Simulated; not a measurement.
# Rh6Hg4As2, PBEsol with spin-orbit coupling: a self-consistent calculation at fixed positions

Program: an electronic-structure code (development build), plane waves with its own PAW datasets. The cell is a known structure type with other elements put in, at an estimated volume. It was generated, and needn't be a real material.

## Input

Lengths are in Å, energies in eV and positions fractional. Keys for the starting density, mixing and convergence are left out.

```yaml
crystal:
  lattice:
    - [5.78068, 3.344965, 0.0]
    - [5.78068, -3.344965, 0.0]
    - [0.0, 0.0, -5.663185]
  atoms:
    - { symbol: Rh, position: [0.946, 0.054, 0.979] }
    - { symbol: Rh, position: [0.054, 0.946, 0.479] }
    - { symbol: Hg, position: [0.6565, 0.9843, 0.693] }
    - { symbol: Hg, position: [0.3435, 0.0157, 0.193] }
    - { symbol: Hg, position: [0.0157, 0.3435, 0.693] }
    - { symbol: Hg, position: [0.9843, 0.6565, 0.193] }
    - { symbol: As, position: [0.291, 0.709, 0.795] }
    - { symbol: As, position: [0.709, 0.291, 0.295] }
    - { symbol: Rh, position: [0.4223, 0.3339, 0.0] }
    - { symbol: Rh, position: [0.5777, 0.6661, 0.5] }
    - { symbol: Rh, position: [0.6661, 0.5777, 0.0] }
    - { symbol: Rh, position: [0.3339, 0.4223, 0.5] }
kpoints:
  mp_grid: { grid: [3, 3, 3], shift: [0.0, 0.0, 0.0] }
magnetization:
  noncollinear: true
  spin_orbit: true
scf:
  occupations: { method: cold, width: 0.0105 }
hamiltonian:
  pseudopotentials: { kind: paw_fr }
  xc: pbesol
basis:
  ecutwfc: 420
```

## Result

- Free energy: -102500.6945 eV per cell, -8541.7245 eV per atom (its zero depends on the PAW datasets)
- Energy extrapolated to zero smearing: -102500.6944 eV per cell
- Valence electrons: 212
- k-points at the start of the run: 8
- Spin: spinor wavefunctions, with every site's spin moment under 0.01 μB

Electrons near each atom are the smooth valence density's integral over a sphere (radii in Å: Rh 1.40, Hg 1.40, As 1.40). The spheres may overlap, only waves up to 11 Å⁻¹ are summed, and the values aren't ionic charges.

| Atom | Electrons |
|---|---|
| Rh 1 | 16.29 |
| Rh 2 | 16.29 |
| Hg 3 | 18.66 |
| Hg 4 | 18.66 |
| Hg 5 | 18.66 |
| Hg 6 | 18.66 |
| As 7 | 14.47 |
| As 8 | 14.47 |
| Rh 9 | 16.29 |
| Rh 10 | 16.29 |
| Rh 11 | 16.29 |
| Rh 12 | 16.29 |

Long-wave Fourier components of the smooth valence density, as its integral over the cell times exp(-iG·r), in electrons:

| h k l | d, Å | Re | Im |
|---|---|---|---|
| 0 1 0 | 5.790 | -4.57 | 0.00 |
| 1 0 0 | 5.790 | -4.57 | 0.00 |
| 1 1 0 | 5.781 | 14.4 | 0.00 |
| 0 1 1 | 4.049 | 0.28 | -4.78 |
| 0 1 -1 | 4.049 | -0.28 | -4.78 |
| 1 0 1 | 4.049 | -0.28 | 4.78 |
| 1 0 -1 | 4.049 | 0.28 | 4.78 |
| 1 -1 0 | 3.345 | 13.6 | 0.00 |
| 1 2 0 | 3.339 | 19.0 | 0.00 |
| 2 1 0 | 3.339 | 19.0 | 0.00 |
| 0 2 0 | 2.895 | 15.0 | 0.00 |
| 2 0 0 | 2.895 | 15.0 | 0.00 |
| 2 2 0 | 2.890 | -10.6 | 0.00 |
| 1 -1 1 | 2.880 | -50.6 | -21.1 |

This state isn't known to be the ground state.
